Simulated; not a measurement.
# Li3F3O3Cu, a composed functional +U: a self-consistent calculation at fixed positions

Program: an electronic-structure code (development build), plane waves with its own PAW datasets. The cell is a known structure type with other elements put in, at an estimated volume. It was generated, and needn't be a real material.

## Input

Lengths are in Å, energies in eV and positions fractional. Keys for the starting density, mixing and convergence are left out.

```yaml
crystal:
  lattice:
    - [0.0, -2.94534487, 4.23725331]
    - [2.48870669, -1.57524586, -4.23725331]
    - [5.35004098, 0.0, 0.0]
  atoms:
    - { symbol: Li, position: [0.2275, 0.455, 0.3175] }
    - { symbol: F, position: [0.8246, 0.9566, 0.6908] }
    - { symbol: F, position: [0.3526, 0.1772, 0.6908] }
    - { symbol: F, position: [0.132, 0.4846, 0.6908] }
    - { symbol: O, position: [0.2542, 0.1548, 0.1533] }
    - { symbol: O, position: [0.6919, 0.9461, 0.1533] }
    - { symbol: O, position: [0.9006, 0.5925, 0.1533] }
    - { symbol: Cu, position: [0.0, 0.0, 0.0], spin: 1.0 }
    - { symbol: Li, position: [0.7349, 0.4698, 0.7953] }
    - { symbol: Li, position: [0.51, 0.02, 0.47] }
kpoints:
  mp_grid: { grid: [4, 5, 4], shift: [0.5, 0.5, 0.5] }
magnetization:
  spin_polarized: true
scf:
  occupations: { method: fermi_dirac }
  lower_state_search: "off"
hamiltonian:
  pseudopotentials: { kind: paw }
  xc:
    exchange: { pbe: { weight: 1.0, kappa: 0.685, mu: 0.1664 } }
    correlation: { pbe: 1.0 }
  hubbard:
    projectors: all-electron-ortho-atomic
    sites: [{ species: Cu, l: d, u_eff: 6.46 }]
basis:
  ecutwfc: 420
```

## Result

- Free energy: -11302.2234 eV per cell, -1130.2223 eV per atom (its zero depends on the PAW datasets)
- Energy extrapolated to zero smearing: -11302.1367 eV per cell
- Valence electrons: 67
- k-points at the start of the run: 40
- Spin: collinear
- Total spin moment of the cell: about 1.0 μB

Electrons near each atom are the smooth valence density's integral over a sphere (radii in Å: Li 1.40, F 0.96, O 0.95, Cu 1.40). The spheres may overlap, only waves up to 11 Å⁻¹ are summed, and the values aren't ionic charges. The spin moments are the program's own, from other spheres that don't overlap.

| Atom | Electrons | Spin moment, μB |
|---|---|---|
| Li 1 | 2.93 | 0.00 |
| F 2 | 6.69 | 0.03 |
| F 3 | 6.69 | 0.03 |
| F 4 | 6.69 | 0.03 |
| O 5 | 5.60 | 0.22 |
| O 6 | 5.60 | 0.22 |
| O 7 | 5.60 | 0.22 |
| Cu 8 | 21.89 | 0.00 |
| Li 9 | 2.88 | 0.00 |
| Li 10 | 3.02 | 0.00 |

Eigenvalues of the Hubbard occupation matrices (spin up; spin down):

- Cu 8 3d: 0.74 0.74 0.99 0.99 0.99; 0.77 0.77 0.97 0.98 0.98

Long-wave Fourier components of the smooth valence density, as its integral over the cell times exp(-iG·r), in electrons:

| h k l | d, Å | Re | Im |
|---|---|---|---|
| 0 0 1 | 4.444 | 15.9 | 4.42 |
| 0 1 1 | 4.237 | 19.5 | 1.20 |
| 1 0 0 | 4.237 | 19.5 | -1.20 |
| 1 -1 0 | 4.237 | 19.5 | 1.20 |
| 0 1 0 | 3.712 | 19.2 | -5.26 |
| 1 0 1 | 3.712 | 19.2 | 5.26 |
| 1 -1 -1 | 3.712 | 19.2 | -5.26 |
| 0 1 2 | 2.672 | 13.4 | -2.56 |
| 1 0 -1 | 2.672 | 13.4 | 2.56 |
| 1 -1 1 | 2.672 | 13.4 | -2.56 |
| 1 1 1 | 2.580 | 7.51 | -2.03 |
| 1 -2 -1 | 2.580 | 7.51 | -2.03 |
| 2 -1 0 | 2.580 | 7.51 | 2.03 |
| 0 1 -1 | 2.290 | 8.53 | 2.26 |

This state isn't known to be the ground state.
